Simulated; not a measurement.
# In4Zr4Ca2, r2SCAN with spin-orbit coupling: a self-consistent calculation at fixed positions

Program: an electronic-structure code (development build), plane waves with its own PAW datasets. The cell is a known structure type with other elements put in, at an estimated volume. It was generated, and needn't be a real material.

## Input

Lengths are in Å, energies in eV and positions fractional. Keys for the starting density, mixing and convergence are left out.

```yaml
crystal:
  lattice:
    - [4.116322, 0.0, 0.0]
    - [-2.058161, 3.564843, 0.0]
    - [0.0, 0.0, 17.589778]
  atoms:
    - { symbol: In, position: [0.33333, 0.66667, 0.17198] }
    - { symbol: In, position: [0.66667, 0.33333, 0.67198] }
    - { symbol: In, position: [0.33333, 0.66667, 0.32802] }
    - { symbol: In, position: [0.66667, 0.33333, 0.82802] }
    - { symbol: Zr, position: [0.33333, 0.66667, 0.60362] }
    - { symbol: Zr, position: [0.66667, 0.33333, 0.10362] }
    - { symbol: Zr, position: [0.33333, 0.66667, 0.89638] }
    - { symbol: Zr, position: [0.66667, 0.33333, 0.39638] }
    - { symbol: Ca, position: [0.0, 0.0, 0.0] }
    - { symbol: Ca, position: [0.0, 0.0, 0.5] }
kpoints:
  mp_grid: { grid: [5, 5, 1], shift: [0.0, 0.0, 0.5] }
magnetization:
  noncollinear: true
  spin_orbit: true
scf:
  occupations: { method: fermi_dirac, width: 0.0254 }
hamiltonian:
  pseudopotentials: { kind: paw_fr }
  xc: r2scan
basis:
  ecutwfc: 500
```

## Result

- Free energy: -42800.2273 eV per cell, -4280.0227 eV per atom (its zero depends on the PAW datasets)
- Energy extrapolated to zero smearing: -42800.2058 eV per cell
- Valence electrons: 120
- k-points at the start of the run: 5
- Spin: spinor wavefunctions, with every site's spin moment under 0.01 μB

Electrons near each atom are the smooth valence density's integral over a sphere (radii in Å: In 1.40, Zr 1.40, Ca 1.40). The spheres may overlap, only waves up to 11 Å⁻¹ are summed, and the values aren't ionic charges.

| Atom | Electrons |
|---|---|
| In 1 | 11.79 |
| In 2 | 11.79 |
| In 3 | 11.79 |
| In 4 | 11.79 |
| Zr 5 | 10.19 |
| Zr 6 | 10.19 |
| Zr 7 | 10.19 |
| Zr 8 | 10.19 |
| Ca 9 | 8.69 |
| Ca 10 | 8.69 |

Long-wave Fourier components of the smooth valence density, as its integral over the cell times exp(-iG·r), in electrons:

| h k l | d, Å | Re | Im |
|---|---|---|---|
| 0 0 2 | 8.795 | 2.93 | 0.00 |
| 0 0 4 | 4.397 | -29.1 | 0.00 |
| 0 1 0 | 3.565 | -18.5 | 0.00 |
| 1 0 0 | 3.565 | -18.5 | 0.00 |
| 1 -1 0 | 3.565 | -18.5 | 0.00 |
| 0 1 1 | 3.494 | 11.6 | 0.00 |
| 0 1 -1 | 3.494 | -11.6 | 0.00 |
| 1 0 1 | 3.494 | -11.6 | 0.00 |
| 1 0 -1 | 3.494 | 11.6 | 0.00 |
| 1 -1 1 | 3.494 | 11.6 | 0.00 |
| 1 -1 -1 | 3.494 | -11.6 | 0.00 |
| 0 1 2 | 3.304 | 17.5 | 0.00 |
| 0 1 -2 | 3.304 | 17.5 | 0.00 |
| 1 0 2 | 3.304 | 17.5 | 0.00 |

A later search on this cell and these settings reached a lower state, so the state above isn't the ground state.
